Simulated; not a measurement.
# Si2S2Zr2, a composed functional: a self-consistent calculation at fixed positions

Program: an electronic-structure code (development build), plane waves with its own PAW datasets. The cell is strained, with displaced atoms. It was generated, and needn't be a real material.

## Input

Lengths are in Å, energies in eV and positions fractional. Keys for the starting density, mixing and convergence are left out.

```yaml
crystal:
  lattice:
    - [3.567519, -0.051414, -0.023589]
    - [-0.051414, 3.534451, 0.024173]
    - [-0.053623, 0.05495, 8.124377]
  atoms:
    - { symbol: Si, position: [0.997729, 0.007972, 0.009395] }
    - { symbol: Si, position: [0.497532, 0.477979, 0.004007] }
    - { symbol: S, position: [0.033696, 0.533594, 0.629314] }
    - { symbol: S, position: [0.488362, 0.010865, 0.374137] }
    - { symbol: Zr, position: [0.022926, 0.520611, 0.293723] }
    - { symbol: Zr, position: [0.51873, 0.072367, 0.737736] }
kpoints:
  mp_grid: { grid: [5, 5, 3], shift: [0.0, 0.5, 0.0] }
magnetization:
  spin_polarized: false
scf:
  occupations: { method: fermi_dirac }
  lower_state_search: "off"
hamiltonian:
  pseudopotentials: { kind: paw }
  xc: { exchange: { slater: 0.69, rpw86: 0.31 }, correlation: lyp }
basis:
  ecutwfc: 420
```

## Result

- Free energy: -11158.1970 eV per cell, -1859.6995 eV per atom (its zero depends on the PAW datasets)
- Energy extrapolated to zero smearing: -11158.1861 eV per cell
- Valence electrons: 44
- k-points at the start of the run: 38
- Spin: not polarised

Electrons near each atom are the smooth valence density's integral over a sphere (radii in Å: Si 1.40, S 1.32, Zr 1.40). The spheres may overlap, only waves up to 11 Å⁻¹ are summed, and the values aren't ionic charges.

| Atom | Electrons |
|---|---|
| Si 1 | 3.58 |
| Si 2 | 3.60 |
| S 3 | 5.51 |
| S 4 | 5.55 |
| Zr 5 | 10.14 |
| Zr 6 | 10.14 |

Long-wave Fourier components of the smooth valence density, as its integral over the cell times exp(-iG·r), in electrons:

| h k l | d, Å | Re | Im |
|---|---|---|---|
| 0 0 1 | 8.123 | -4.38 | 0.17 |
| 0 0 2 | 4.062 | -10.7 | 2.59 |
| 1 0 0 | 3.566 | -0.10 | -1.17 |
| 0 1 0 | 3.533 | -0.57 | -2.05 |
| 1 0 -1 | 3.281 | 0.21 | 9.23 |
| 0 1 1 | 3.256 | 4.27 | 7.04 |
| 1 0 1 | 3.250 | -2.51 | -7.53 |
| 0 1 -1 | 3.224 | -1.83 | -8.15 |
| 0 0 3 | 2.708 | 9.56 | -1.76 |
| 1 0 -2 | 2.697 | 0.43 | 1.05 |
| 0 1 2 | 2.683 | -0.19 | 2.38 |
| 1 0 2 | 2.663 | 0.78 | -0.84 |
| 0 1 -2 | 2.648 | -0.02 | 0.63 |
| 1 -1 0 | 2.547 | -11.8 | -1.82 |

This state isn't known to be the ground state.
